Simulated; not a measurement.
# Cs2NaVCl6, LDA with on-site exact exchange: a self-consistent calculation at fixed positions

Program: an electronic-structure code (development build), plane waves with its own PAW datasets. The cell is strained, with displaced atoms. It was generated, and needn't be a real material.

## Input

Lengths are in Å, energies in eV and positions fractional. Keys for the starting density, mixing and convergence are left out.

```yaml
crystal:
  lattice:
    - [0.006045, 5.101567, 5.086573]
    - [5.119983, -0.011004, 5.103622]
    - [5.057063, 5.055697, 0.051916]
  atoms:
    - { symbol: Cs, position: [0.233448, 0.268187, 0.262185], spin: 0.0 }
    - { symbol: Cs, position: [0.758952, 0.753504, 0.743705], spin: 0.0 }
    - { symbol: Na, position: [0.479802, 0.494704, 0.510524], spin: 0.0 }
    - { symbol: V, position: [0.011495, 0.019269, 0.990611], spin: 2.0 }
    - { symbol: Cl, position: [0.23897, 0.76425, 0.766061], spin: 0.0 }
    - { symbol: Cl, position: [0.778785, 0.215532, 0.773335], spin: 0.0 }
    - { symbol: Cl, position: [0.752677, 0.240598, 0.229339], spin: 0.0 }
    - { symbol: Cl, position: [0.228932, 0.783212, 0.214843], spin: 0.0 }
    - { symbol: Cl, position: [0.772169, 0.765718, 0.242964], spin: 0.0 }
    - { symbol: Cl, position: [0.218616, 0.245819, 0.772436], spin: 0.0 }
kpoints:
  mp_grid: { grid: [3, 3, 3], shift: [0.5, 0.5, 0.5] }
magnetization:
  spin_polarized: true
scf:
  occupations: { method: fermi_dirac, width: 0.0393 }
hamiltonian:
  pseudopotentials: { kind: paw }
  xc: lda
  hubbard:
    projectors: all-electron-ortho-atomic
    sites: [{ species: V, l: d, exx: { coeff: 0.26 } }]
basis:
  ecutwfc: 420
```

## Result

- Free energy: -21614.9016 eV per cell, -2161.4902 eV per atom (its zero depends on the PAW datasets)
- Energy extrapolated to zero smearing: -21614.9016 eV per cell
- Valence electrons: 82
- k-points at the start of the run: 14
- Spin: collinear
- Total spin moment of the cell: about 2.0 μB

Electrons near each atom are the smooth valence density's integral over a sphere (radii in Å: Cs 1.40, Na 1.40, V 1.40, Cl 1.28). The spheres may overlap, only waves up to 11 Å⁻¹ are summed, and the values aren't ionic charges. The spin moments are the program's own, from other spheres that don't overlap.

| Atom | Electrons | Spin moment, μB |
|---|---|---|
| Cs 1 | 6.67 | 0.00 |
| Cs 2 | 6.67 | 0.00 |
| Na 3 | 8.31 | 0.00 |
| V 4 | 12.31 | 1.56 |
| Cl 5 | 6.23 | 0.01 |
| Cl 6 | 6.26 | 0.01 |
| Cl 7 | 6.25 | 0.01 |
| Cl 8 | 6.28 | 0.01 |
| Cl 9 | 6.21 | 0.00 |
| Cl 10 | 6.31 | 0.01 |

Eigenvalues of the Hubbard occupation matrices (spin up; spin down):

- V 4 3d: 0.11 0.25 0.29 0.99 0.99; 0.08 0.08 0.11 0.23 0.26

Long-wave Fourier components of the smooth valence density, as the integral over the cell of the density times exp(-iG·r), in electrons:

| h k l | d, Å | Re | Im |
|---|---|---|---|
| 0 1 0 | 5.900 | 6.58 | -1.51 |
| 1 1 1 | 5.883 | 8.26 | -2.17 |
| 1 0 0 | 5.874 | 8.53 | -1.69 |
| 0 0 1 | 5.803 | 6.94 | 1.20 |
| 0 1 1 | 5.085 | 17.9 | -0.38 |
| 1 0 1 | 5.084 | 18.4 | 0.37 |
| 1 1 0 | 5.069 | 17.7 | -0.32 |
| 1 -1 0 | 3.616 | 16.0 | 2.30 |
| 1 2 1 | 3.615 | 15.6 | -1.63 |
| 2 1 1 | 3.602 | 15.9 | 0.08 |
| 0 1 -1 | 3.577 | 16.1 | -1.44 |
| 1 1 2 | 3.575 | 16.1 | -2.84 |
| 1 0 -1 | 3.566 | 15.5 | -0.78 |
| 0 2 1 | 3.084 | 2.52 | -1.60 |

This state isn't known to be the ground state.
